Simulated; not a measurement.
# BaSnAg2S4, r2SCAN: a self-consistent calculation at fixed positions

Program: an electronic-structure code (development build), plane waves with its own PAW datasets. The cell is a known structure type with other elements put in, then strained and with its atoms displaced. It was generated, and needn't be a real material.

## Input

Lengths are in Å, energies in eV and positions fractional. Keys for the starting density, mixing and convergence are left out.

```yaml
crystal:
  lattice:
    - [-3.600679, 3.620354, 4.289735]
    - [3.272107, -3.568654, 3.962822]
    - [3.592851, 3.561226, -4.243232]
  atoms:
    - { symbol: Ba, position: [0.002537, 0.001679, 0.992513] }
    - { symbol: Sn, position: [0.499447, 0.504232, 0.002093] }
    - { symbol: Ag, position: [0.69895, 0.197793, 0.498367] }
    - { symbol: Ag, position: [0.314632, 0.818807, 0.512298] }
    - { symbol: S, position: [0.518627, 0.529271, 0.398853] }
    - { symbol: S, position: [0.129777, 0.123141, 0.593078] }
    - { symbol: S, position: [0.46604, 0.882531, 0.999716] }
    - { symbol: S, position: [0.86886, 0.464984, 0.985399] }
kpoints:
  mp_grid: { grid: [4, 4, 4], shift: [0.5, 0.5, 0.0] }
magnetization:
  spin_polarized: false
scf:
  occupations: { method: cold, width: 0.0282 }
  lower_state_search: "off"
hamiltonian:
  pseudopotentials: { kind: paw }
  xc: r2scan
basis:
  ecutwfc: 500
```

## Result

- Free energy: -30841.4414 eV per cell, -3855.1802 eV per atom (its zero depends on the PAW datasets)
- Energy extrapolated to zero smearing: -30841.4414 eV per cell
- Valence electrons: 86
- k-points at the start of the run: 32
- Spin: not polarised

Electrons near each atom are the smooth valence density's integral over a sphere (radii in Å: Ba 1.40, Sn 1.40, Ag 1.40, S 1.32). The spheres may overlap, only waves up to 11 Å⁻¹ are summed, and the values aren't ionic charges.

| Atom | Electrons |
|---|---|
| Ba 1 | 7.31 |
| Sn 2 | 12.23 |
| Ag 3 | 18.04 |
| Ag 4 | 18.04 |
| S 5 | 5.34 |
| S 6 | 5.37 |
| S 7 | 5.36 |
| S 8 | 5.32 |

Long-wave Fourier components of the smooth valence density, as the integral over the cell of the density times exp(-iG·r), in electrons:

| h k l | d, Å | Re | Im |
|---|---|---|---|
| 1 0 -1 | 5.486 | 3.59 | -0.69 |
| 1 0 0 | 5.446 | -19.2 | -0.08 |
| 0 1 -1 | 5.378 | -18.1 | -0.02 |
| 0 1 0 | 5.068 | 5.14 | -0.69 |
| 1 -1 0 | 4.960 | -13.6 | -0.19 |
| 0 0 1 | 4.952 | -13.4 | 1.48 |
| 1 1 -1 | 4.116 | -16.7 | 1.00 |
| 1 -1 1 | 3.591 | 31.0 | -0.99 |
| 1 -1 -1 | 3.424 | 29.5 | 1.45 |
| 2 0 -1 | 3.277 | 32.7 | 8.12 |
| 1 1 -2 | 3.245 | 32.6 | -10.0 |
| 1 1 0 | 3.091 | 30.3 | -10.4 |
| 0 2 -1 | 3.068 | 30.8 | 6.33 |
| 2 -1 0 | 3.018 | 5.23 | -6.11 |

This state isn't known to be the ground state.
